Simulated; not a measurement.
# Si2Ca2Cu2, PBE: a self-consistent calculation at fixed positions

Program: an electronic-structure code (development build), plane waves with its own PAW datasets. The cell is a known structure type with other elements put in, at an estimated volume. It was generated, and needn't be a real material.

## Input

Lengths are in Å, energies in eV and positions fractional. Keys for the starting density, mixing and convergence are left out.

```yaml
crystal:
  lattice:
    - [4.11978025, 0.0, 0.0]
    - [0.0, 4.11978025, 0.0]
    - [0.0, 0.0, 7.05825421]
  atoms:
    - { symbol: Si, position: [0.0, 0.5, 0.706] }
    - { symbol: Si, position: [0.5, 0.0, 0.294] }
    - { symbol: Ca, position: [0.0, 0.5, 0.169] }
    - { symbol: Ca, position: [0.5, 0.0, 0.831] }
    - { symbol: Cu, position: [0.0, 0.0, 0.0], spin: 1.0 }
    - { symbol: Cu, position: [0.5, 0.5, 0.0], spin: 1.0 }
kpoints:
  mp_grid: { grid: [5, 5, 3], shift: [0.5, 0.5, 0.5] }
magnetization:
  spin_polarized: true
scf:
  occupations: { method: fermi_dirac, width: 0.149 }
hamiltonian:
  pseudopotentials: { kind: paw }
  xc: pbe
basis:
  ecutwfc: 420
```

## Result

- Free energy: -18150.6499 eV per cell, -3025.1083 eV per atom (its zero depends on the PAW datasets)
- Energy extrapolated to zero smearing: -18150.5117 eV per cell
- Valence electrons: 66
- k-points at the start of the run: 12
- Spin: collinear, with every site's spin moment under 0.01 μB

Electrons near each atom are the smooth valence density's integral over a sphere (radii in Å: Si 1.40, Ca 1.40, Cu 1.40). The spheres may overlap, only waves up to 11 Å⁻¹ are summed, and the values aren't ionic charges.

| Atom | Electrons |
|---|---|
| Si 1 | 2.93 |
| Si 2 | 2.93 |
| Ca 3 | 8.94 |
| Ca 4 | 8.94 |
| Cu 5 | 18.81 |
| Cu 6 | 18.81 |

Long-wave Fourier components of the smooth valence density, as the integral over the cell of the density times exp(-iG·r), in electrons:

| h k l | d, Å | Re | Im |
|---|---|---|---|
| 0 0 1 | 7.058 | 42.8 | 0.00 |
| 0 1 1 | 3.558 | 0.00 | 8.15 |
| 0 1 -1 | 3.558 | 0.00 | -8.15 |
| 1 0 1 | 3.558 | 0.00 | -8.15 |
| 1 0 -1 | 3.558 | 0.00 | 8.15 |
| 0 0 2 | 3.529 | 21.8 | 0.00 |
| 1 1 0 | 2.913 | 16.0 | 0.00 |
| 1 -1 0 | 2.913 | 16.0 | 0.00 |
| 1 1 1 | 2.693 | 22.9 | 0.00 |
| 1 1 -1 | 2.693 | 22.9 | 0.00 |
| 1 -1 1 | 2.693 | 22.9 | 0.00 |
| 1 -1 -1 | 2.693 | 22.9 | 0.00 |
| 0 1 2 | 2.680 | 0.00 | 9.42 |
| 0 1 -2 | 2.680 | 0.00 | -9.42 |

This state isn't known to be the ground state.
